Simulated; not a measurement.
# I12Y4Ag3BO3, PBE: a self-consistent calculation at fixed positions

Program: an electronic-structure code (development build), plane waves with its own PAW datasets. The cell is a stack of two films. It was generated, and needn't be a real material.

## Input

Lengths are in Å, energies in eV and positions fractional. Keys for the starting density, mixing and convergence are left out.

```yaml
crystal:
  lattice:
    - [6.782954, -0.004446, -0.050859]
    - [-3.220304, -5.955004, 0.048436]
    - [-0.157338, -0.085362, 21.096041]
  atoms:
    - { symbol: I, position: [0.481305, 0.095909, 0.259626] }
    - { symbol: I, position: [0.765444, 0.713703, 0.696238] }
    - { symbol: I, position: [0.107484, 0.420518, 0.266775] }
    - { symbol: I, position: [0.450141, 0.097247, 0.685233] }
    - { symbol: I, position: [0.816823, 0.779856, 0.268123] }
    - { symbol: I, position: [0.13682, 0.403373, 0.687496] }
    - { symbol: I, position: [0.100442, 0.045198, 0.059023] }
    - { symbol: I, position: [0.470454, 0.758437, 0.48489] }
    - { symbol: I, position: [0.477762, 0.739033, 0.065352] }
    - { symbol: I, position: [0.804644, 0.411356, 0.483272] }
    - { symbol: I, position: [0.766036, 0.387511, 0.048307] }
    - { symbol: I, position: [0.119077, 0.07477, 0.47344] }
    - { symbol: "Y", position: [0.783442, 0.065601, 0.358777] }
    - { symbol: "Y", position: [0.131267, 0.724836, 0.780373] }
    - { symbol: "Y", position: [0.131711, 0.745125, 0.377145] }
    - { symbol: "Y", position: [0.492977, 0.447056, 0.789165] }
    - { symbol: Ag, position: [0.432553, 0.648493, 0.937715] }
    - { symbol: Ag, position: [0.851764, 0.554848, 0.870705] }
    - { symbol: Ag, position: [0.344932, 0.059238, 0.881473] }
    - { symbol: B, position: [0.947689, 0.129574, 0.943992] }
    - { symbol: O, position: [0.086423, 0.981028, 0.940673] }
    - { symbol: O, position: [0.686044, 0.042394, 0.951505] }
    - { symbol: O, position: [0.053772, 0.394637, 0.912648] }
kpoints:
  mp_grid: { grid: [3, 3, 1], shift: [0.5, 0.0, 0.5] }
magnetization:
  spin_polarized: false
scf:
  occupations: { method: cold, width: 0.2188 }
  lower_state_search: "off"
hamiltonian:
  pseudopotentials: { kind: paw }
  xc: pbe
basis:
  ecutwfc: 420
```

## Result

- Free energy: -130184.5204 eV per cell, -5660.1965 eV per atom (its zero depends on the PAW datasets)
- Energy extrapolated to zero smearing: -130184.5449 eV per cell
- Valence electrons: 326
- k-points at the start of the run: 5
- Spin: not polarised

Electrons near each atom are the smooth valence density's integral over a sphere (radii in Å: I 1.40, Y 1.40, Ag 1.40, B 1.15, O 0.95). The spheres may overlap, only waves up to 11 Å⁻¹ are summed, and the values aren't ionic charges.

| Atom | Electrons |
|---|---|
| I 1 | 15.09 |
| I 2 | 15.20 |
| I 3 | 15.10 |
| I 4 | 15.10 |
| I 5 | 15.14 |
| I 6 | 15.13 |
| I 7 | 14.90 |
| I 8 | 15.07 |
| I 9 | 14.95 |
| I 10 | 15.07 |
| I 11 | 14.90 |
| I 12 | 15.09 |
| Y 13 | 8.75 |
| Y 14 | 8.86 |
| Y 15 | 8.65 |
| Y 16 | 8.85 |
| Ag 17 | 17.85 |
| Ag 18 | 18.08 |
| Ag 19 | 18.05 |
| B 20 | 2.88 |
| O 21 | 5.54 |
| O 22 | 5.52 |
| O 23 | 5.50 |

Long-wave Fourier components of the smooth valence density, as its integral over the cell times exp(-iG·r), in electrons:

| h k l | d, Å | Re | Im |
|---|---|---|---|
| 0 0 1 | 21.094 | 27.2 | 19.5 |
| 0 0 2 | 10.547 | 7.99 | 47.5 |
| 0 0 3 | 7.031 | 25.0 | 1.55 |
| 1 0 0 | 5.968 | -0.01 | -4.13 |
| 0 1 0 | 5.957 | -2.21 | 15.7 |
| 1 -1 0 | 5.819 | -11.0 | -13.5 |
| 1 0 -1 | 5.757 | -27.0 | 9.05 |
| 0 1 1 | 5.745 | -8.94 | -19.8 |
| 1 0 1 | 5.729 | 0.79 | -17.8 |
| 0 1 -1 | 5.721 | -3.15 | 30.2 |
| 1 -1 -1 | 5.634 | -21.3 | -10.5 |
| 1 -1 1 | 5.585 | 29.7 | -0.56 |
| 0 0 4 | 5.273 | 45.8 | 24.4 |
| 1 0 -2 | 5.215 | -9.16 | -9.15 |

This state isn't known to be the ground state.
